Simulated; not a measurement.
# OsNaH3, a composed functional: a self-consistent calculation at fixed positions

Program: an electronic-structure code (development build), plane waves with its own PAW datasets. The cell is a known structure type with other elements put in, then strained and with its atoms displaced. It was generated, and needn't be a real material.

## Input

Lengths are in Å, energies in eV and positions fractional. Keys for the starting density, mixing and convergence are left out.

```yaml
crystal:
  lattice:
    - [3.553106, 0.00956, -0.036568]
    - [0.00956, 3.523509, -0.012839]
    - [-0.036568, -0.012839, 3.506095]
  atoms:
    - { symbol: Os, position: [0.00903, 0.024211, 0.995148] }
    - { symbol: Na, position: [0.518836, 0.499864, 0.507784] }
    - { symbol: H, position: [0.50249, 0.005008, 0.986444] }
    - { symbol: H, position: [0.9851, 0.48053, 0.018658] }
    - { symbol: H, position: [0.016968, 0.993005, 0.48226] }
kpoints:
  mp_grid: { grid: [5, 5, 5], shift: [0.5, 0.0, 0.5] }
magnetization:
  spin_polarized: false
scf:
  occupations: { method: cold, width: 0.0153 }
  lower_state_search: "off"
hamiltonian:
  pseudopotentials: { kind: paw }
  xc: { exchange: r2scan, correlation: pbe }
basis:
  ecutwfc: 500
```

## Result

- Free energy: -12931.9975 eV per cell, -2586.3995 eV per atom (its zero depends on the PAW datasets)
- Energy extrapolated to zero smearing: -12931.9975 eV per cell
- Valence electrons: 28
- k-points at the start of the run: 63
- Spin: not polarised

Electrons near each atom are the smooth valence density's integral over a sphere (radii in Å: Os 1.40, Na 1.40, H 0.66). The spheres may overlap, only waves up to 11 Å⁻¹ are summed, and the values aren't ionic charges.

| Atom | Electrons |
|---|---|
| Os 1 | 15.08 |
| Na 2 | 8.45 |
| H 3 | 0.75 |
| H 4 | 0.79 |
| H 5 | 0.77 |

Long-wave Fourier components of the smooth valence density, as its integral over the cell times exp(-iG·r), in electrons:

| h k l | d, Å | Re | Im |
|---|---|---|---|
| 1 0 0 | 3.553 | 4.24 | 0.24 |
| 0 1 0 | 3.523 | 4.04 | -1.76 |
| 0 0 1 | 3.506 | 4.12 | 0.54 |
| 1 0 -1 | 2.521 | 12.9 | -0.75 |
| 1 1 0 | 2.508 | 12.7 | -2.44 |
| 1 -1 0 | 2.495 | 12.7 | -0.07 |
| 0 1 -1 | 2.494 | 12.7 | -1.22 |
| 0 1 1 | 2.476 | 12.7 | -1.30 |
| 1 0 1 | 2.470 | 12.6 | -1.28 |
| 1 1 -1 | 2.059 | -1.49 | -0.96 |
| 1 -1 -1 | 2.042 | -1.40 | 0.88 |
| 1 -1 1 | 2.024 | -1.42 | 1.62 |
| 1 1 1 | 2.021 | -1.48 | -0.18 |
| 2 0 0 | 1.776 | 9.71 | -1.58 |

This state isn't known to be the ground state.
